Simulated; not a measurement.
# Nb2Ba2S5, a composed functional: a self-consistent calculation at fixed positions

Program: an electronic-structure code (development build), plane waves with its own PAW datasets. The cell is a crystal's, with a point defect. It was generated, and needn't be a real material.

## Input

Lengths are in Å, energies in eV and positions fractional. Keys for the starting density, mixing and convergence are left out.

```yaml
crystal:
  lattice:
    - [3.09358, 5.890805, -0.072713]
    - [-3.520747, 6.13743, 0.026932]
    - [-0.083459, -0.022138, 5.561061]
  atoms:
    - { symbol: Nb, position: [0.980557, 0.998386, 0.011013] }
    - { symbol: Nb, position: [0.002672, 0.984247, 0.503706] }
    - { symbol: Ba, position: [0.310013, 0.357329, 0.722044] }
    - { symbol: Ba, position: [0.637146, 0.665982, 0.260777] }
    - { symbol: S, position: [0.159164, 0.189913, 0.207033] }
    - { symbol: S, position: [0.85844, 0.32518, 0.721384] }
    - { symbol: S, position: [0.67169, 0.165007, 0.245774] }
    - { symbol: S, position: [0.174753, 0.66045, 0.246713] }
    - { symbol: S, position: [0.34223, 0.84319, 0.728301] }
kpoints:
  mp_grid: { grid: [2, 2, 2], shift: [0, 0, 0] }
magnetization:
  spin_polarized: false
scf:
  occupations: { method: cold, width: 0.0259 }
hamiltonian:
  pseudopotentials: { kind: paw }
  xc: { preset: r2scan0, exx: 0.392 }
total_charge: -2
basis:
  ecutwfc: 500
```

## Result

The hybrid ran on the mesh above. Its free energy and density were then corrected to a 3×3×3 mesh, by adding the change that an r2SCAN run showed between the two meshes.

- Free energy: -25574.2573 eV per cell, -2841.5841 eV per atom (its zero depends on the PAW datasets)
- Valence electrons: 78
- k-points at the start of the run: 8
- Spin: not polarised

Electrons near each atom are the smooth valence density's integral over a sphere (radii in Å: Nb 1.40, Ba 1.40, S 1.32). The spheres may overlap, only waves up to 11 Å⁻¹ are summed, and the values aren't ionic charges.

| Atom | Electrons |
|---|---|
| Nb 1 | 11.75 |
| Nb 2 | 11.79 |
| Ba 3 | 7.37 |
| Ba 4 | 7.37 |
| S 5 | 5.51 |
| S 6 | 5.61 |
| S 7 | 5.81 |
| S 8 | 5.67 |
| S 9 | 5.67 |

Long-wave Fourier components of the smooth valence density, as its integral over the cell times exp(-iG·r), in electrons:

| h k l | d, Å | Re | Im |
|---|---|---|---|
| 1 1 0 | 6.002 | 21.7 | -2.83 |
| 0 1 0 | 5.969 | 15.6 | -3.19 |
| 1 0 0 | 5.613 | 17.0 | -4.50 |
| 0 0 1 | 5.559 | -1.74 | -5.18 |
| 0 1 1 | 4.115 | 6.27 | -3.15 |
| 1 1 -1 | 4.098 | -1.79 | 0.38 |
| 1 1 1 | 4.059 | 0.76 | 0.41 |
| 0 1 -1 | 4.022 | -3.67 | 0.59 |
| 1 0 -1 | 4.011 | -4.58 | 1.32 |
| 1 0 1 | 3.891 | 6.09 | 0.21 |
| 1 2 0 | 3.538 | 20.9 | 3.22 |
| 2 1 0 | 3.316 | 19.2 | 4.46 |
| 1 -1 0 | 3.300 | 13.0 | 3.53 |
| 2 2 0 | 3.001 | 1.70 | 5.54 |

This state isn't known to be the ground state.
